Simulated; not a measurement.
# I4Cu2Hg, PBEsol with spin-orbit coupling: a self-consistent calculation at fixed positions

Program: an electronic-structure code (development build), plane waves with its own PAW datasets. The cell is strained, with displaced atoms. It was generated, and needn't be a real material.

## Input

Lengths are in Å, energies in eV and positions fractional. Keys for the starting density, mixing and convergence are left out.

```yaml
crystal:
  lattice:
    - [0.002312, 6.01692, -0.003127]
    - [6.003129, 0.002312, -0.006085]
    - [3.008835, 3.012758, -6.049333]
  atoms:
    - { symbol: I, position: [0.445331, 0.368246, 0.777992] }
    - { symbol: I, position: [0.601663, 0.105614, 0.246807] }
    - { symbol: I, position: [0.832786, 0.890051, 0.752786] }
    - { symbol: I, position: [0.12863, 0.613199, 0.276527] }
    - { symbol: Cu, position: [0.765693, 0.274352, 0.492928] }
    - { symbol: Cu, position: [0.2515, 0.758177, 0.529012] }
    - { symbol: Hg, position: [0.062567, 0.994726, 0.968106] }
kpoints:
  mp_grid: { grid: [4, 4, 3], shift: [0.0, 0.5, 0.5] }
magnetization:
  noncollinear: true
  spin_orbit: true
scf:
  occupations: { method: methfessel_paxton, width: 0.038 }
hamiltonian:
  pseudopotentials: { kind: paw_fr }
  xc: pbesol
basis:
  ecutwfc: 420
```

## Result

- Free energy: -56627.7644 eV per cell, -8089.6806 eV per atom (its zero depends on the PAW datasets)
- Energy extrapolated to zero smearing: -56627.7644 eV per cell
- Valence electrons: 126
- k-points at the start of the run: 24
- Spin: spinor wavefunctions, with every site's spin moment under 0.01 μB

Electrons near each atom are the smooth valence density's integral over a sphere (radii in Å: I 1.40, Cu 1.40, Hg 1.40). The spheres may overlap, only waves up to 11 Å⁻¹ are summed, and the values aren't ionic charges.

| Atom | Electrons |
|---|---|
| I 1 | 15.14 |
| I 2 | 15.12 |
| I 3 | 15.13 |
| I 4 | 15.19 |
| Cu 5 | 18.67 |
| Cu 6 | 18.41 |
| Hg 7 | 18.66 |

Long-wave Fourier components of the smooth valence density, as the integral over the cell of the density times exp(-iG·r), in electrons:

| h k l | d, Å | Re | Im |
|---|---|---|---|
| 0 0 1 | 6.045 | -17.1 | 5.78 |
| 1 0 1 | 5.389 | 5.73 | -6.62 |
| 1 0 0 | 5.384 | 9.28 | -0.84 |
| 0 1 1 | 5.381 | 16.5 | 1.81 |
| 0 1 0 | 5.372 | 17.0 | -0.17 |
| 1 1 1 | 4.251 | -15.1 | 12.1 |
| 1 -1 0 | 4.248 | -20.9 | -8.53 |
| 1 1 2 | 3.481 | 37.4 | -49.6 |
| 1 -1 -1 | 3.477 | 43.4 | -48.4 |
| 1 -1 1 | 3.474 | 49.8 | 38.1 |
| 1 1 0 | 3.474 | 42.3 | 34.1 |
| 1 0 2 | 3.350 | 17.8 | -4.46 |
| 0 1 2 | 3.349 | 15.0 | -0.28 |
| 1 0 -1 | 3.347 | 10.4 | -3.31 |

This state isn't known to be the ground state.
